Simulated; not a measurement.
# Ba2Mn2P2Cl2, PBE: a self-consistent calculation at fixed positions

Program: an electronic-structure code (development build), plane waves with its own PAW datasets. The cell is a known structure type with other elements put in, then strained and with its atoms displaced. It was generated, and needn't be a real material.

## Input

Lengths are in Å, energies in eV and positions fractional. Keys for the starting density, mixing and convergence are left out.

```yaml
crystal:
  lattice:
    - [4.504861, 0.033909, 0.08267]
    - [0.033909, 4.555804, 0.005509]
    - [0.187999, 0.012527, 10.256075]
  atoms:
    - { symbol: Ba, position: [0.26342, 0.21295, 0.34085] }
    - { symbol: Ba, position: [0.76314, 0.708712, 0.672851] }
    - { symbol: Mn, position: [0.283538, 0.757288, 0.006518] }
    - { symbol: Mn, position: [0.725523, 0.285733, 0.997626] }
    - { symbol: P, position: [0.729814, 0.816207, 0.142935] }
    - { symbol: P, position: [0.267414, 0.239228, 0.85502] }
    - { symbol: Cl, position: [0.274906, 0.754411, 0.492432] }
    - { symbol: Cl, position: [0.75066, 0.263967, 0.482094] }
kpoints:
  mp_grid: { grid: [4, 4, 2], shift: [0.0, 0.5, 0.0] }
magnetization:
  spin_polarized: false
scf:
  occupations: { method: fermi_dirac }
  lower_state_search: "off"
hamiltonian:
  pseudopotentials: { kind: paw }
  xc: pbe
basis:
  ecutwfc: 420
```

## Result

- Free energy: -23371.4991 eV per cell, -2921.4374 eV per atom (its zero depends on the PAW datasets)
- Energy extrapolated to zero smearing: -23371.3139 eV per cell
- Valence electrons: 74
- k-points at the start of the run: 16
- Spin: not polarised

Electrons near each atom are the smooth valence density's integral over a sphere (radii in Å: Ba 1.40, Mn 1.40, P 1.39, Cl 1.28). The spheres may overlap, only waves up to 11 Å⁻¹ are summed, and the values aren't ionic charges.

| Atom | Electrons |
|---|---|
| Ba 1 | 7.51 |
| Ba 2 | 7.37 |
| Mn 3 | 13.99 |
| Mn 4 | 13.99 |
| P 5 | 4.26 |
| P 6 | 4.22 |
| Cl 7 | 6.39 |
| Cl 8 | 6.40 |

Long-wave Fourier components of the smooth valence density, as its integral over the cell times exp(-iG·r), in electrons:

| h k l | d, Å | Re | Im |
|---|---|---|---|
| 0 0 1 | 10.251 | 12.6 | -1.04 |
| 0 0 2 | 5.125 | 28.8 | 1.71 |
| 0 1 0 | 4.555 | -1.13 | -0.04 |
| 1 0 0 | 4.502 | -6.18 | 0.14 |
| 1 0 1 | 4.179 | -9.11 | 1.49 |
| 0 1 1 | 4.166 | -5.23 | -2.57 |
| 0 1 -1 | 4.160 | 3.18 | 3.68 |
| 1 0 -1 | 4.068 | 0.80 | -0.36 |
| 1 0 2 | 3.446 | 5.47 | -0.93 |
| 0 0 3 | 3.417 | 18.2 | -4.02 |
| 0 1 2 | 3.408 | 10.8 | 0.73 |
| 0 1 -2 | 3.401 | -15.3 | -0.98 |
| 1 0 -2 | 3.323 | -14.0 | 0.05 |
| 1 1 0 | 3.226 | 17.2 | -5.18 |

This state isn't known to be the ground state.
